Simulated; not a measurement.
# F11Hf2VNa, PBE +U: a self-consistent calculation at fixed positions

Program: an electronic-structure code (development build), plane waves with its own PAW datasets. The cell is a slab in vacuum. It was generated, and needn't be a real material.

## Input

Lengths are in Å, energies in eV and positions fractional. Keys for the starting density, mixing and convergence are left out.

```yaml
crystal:
  lattice:
    - [7.661779, 0.0, 0.0]
    - [0.108597, 6.667833, 0.0]
    - [0.0, 0.0, 19.22396542]
  atoms:
    - { symbol: F, position: [0.088681, 0.876554, 0.55784357] }
    - { symbol: F, position: [0.295049, 0.386491, 0.54390714] }
    - { symbol: Hf, position: [0.825331, 0.375644, 0.44755997] }
    - { symbol: Hf, position: [0.294456, 0.387595, 0.44376422] }
    - { symbol: V, position: [0.56012, 0.88551, 0.44541166], spin: 2.0 }
    - { symbol: F, position: [0.558824, 0.376289, 0.44603753] }
    - { symbol: F, position: [0.765717, 0.092312, 0.45374886] }
    - { symbol: F, position: [0.368226, 0.088399, 0.44264868] }
    - { symbol: F, position: [0.368653, 0.678861, 0.44215643] }
    - { symbol: F, position: [0.771825, 0.667428, 0.4501169] }
    - { symbol: F, position: [0.071809, 0.209378, 0.44804532] }
    - { symbol: F, position: [0.054971, 0.547768, 0.44809963] }
    - { symbol: Na, position: [0.067667, 0.870487, 0.44979621] }
    - { symbol: F, position: [0.543888, 0.892794, 0.5495943] }
    - { symbol: F, position: [0.835222, 0.386033, 0.55219434] }
kpoints:
  mp_grid: { grid: [3, 3, 1], shift: [0.5, 0.5, 0.0] }
magnetization:
  spin_polarized: true
scf:
  occupations: { method: fermi_dirac, width: 0.0225 }
  lower_state_search: "off"
hamiltonian:
  pseudopotentials: { kind: paw }
  xc: pbe
  hubbard:
    projectors: all-electron-ortho-atomic
    sites: [{ l: d, u_eff: 4.26, site: 4 }]
efield:
  axis: 3
  dipole_correction: true
basis:
  ecutwfc: 420
```

## Result

- Free energy: -44742.0522 eV per cell, -2982.8035 eV per atom (its zero depends on the PAW datasets)
- Energy extrapolated to zero smearing: -44742.0446 eV per cell
- Valence electrons: 151
- k-points at the start of the run: 5
- Spin: collinear
- Total spin moment of the cell: about 3.0 μB

Electrons near each atom are the smooth valence density's integral over a sphere (radii in Å: F 0.96, Hf 1.40, V 1.40, Na 1.40). The spheres may overlap, only waves up to 11 Å⁻¹ are summed, and the values aren't ionic charges. The spin moments are the program's own, from other spheres that don't overlap.

| Atom | Electrons | Spin moment, μB |
|---|---|---|
| F 1 | 6.52 | -0.36 |
| F 2 | 6.65 | 0.01 |
| Hf 3 | 24.36 | 0.01 |
| Hf 4 | 24.37 | 0.01 |
| V 5 | 12.19 | 2.14 |
| F 6 | 6.80 | 0.00 |
| F 7 | 6.78 | 0.01 |
| F 8 | 6.77 | 0.01 |
| F 9 | 6.76 | 0.01 |
| F 10 | 6.76 | 0.01 |
| F 11 | 6.76 | 0.01 |
| F 12 | 6.78 | 0.01 |
| Na 13 | 8.45 | 0.00 |
| F 14 | 6.60 | -0.10 |
| F 15 | 6.61 | 0.01 |

Eigenvalues of the Hubbard occupation matrices (spin up; spin down):

- V 5 3d: 0.10 0.15 0.97 0.98 0.99; 0.03 0.04 0.04 0.08 0.10

Long-wave Fourier components of the smooth valence density, as its integral over the cell times exp(-iG·r), in electrons:

| h k l | d, Å | Re | Im |
|---|---|---|---|
| 0 0 1 | 19.224 | -141 | -30.8 |
| 0 0 2 | 9.612 | 114 | 56.2 |
| 1 0 0 | 7.661 | 0.32 | -2.55 |
| 1 0 1 | 7.117 | -0.89 | 3.69 |
| 1 0 -1 | 7.117 | -0.02 | 0.51 |
| 0 1 0 | 6.668 | -24.1 | -22.1 |
| 0 0 3 | 6.408 | -75.4 | -72.6 |
| 0 1 1 | 6.300 | 14.7 | 29.4 |
| 0 1 -1 | 6.300 | 30.4 | 12.1 |
| 1 0 2 | 5.991 | 1.40 | -3.52 |
| 1 0 -2 | 5.991 | 0.25 | 1.77 |
| 0 1 2 | 5.479 | -3.90 | -32.6 |
| 0 1 -2 | 5.479 | -32.4 | -1.23 |
| 1 1 0 | 5.071 | -8.94 | -4.15 |

This state isn't known to be the ground state.
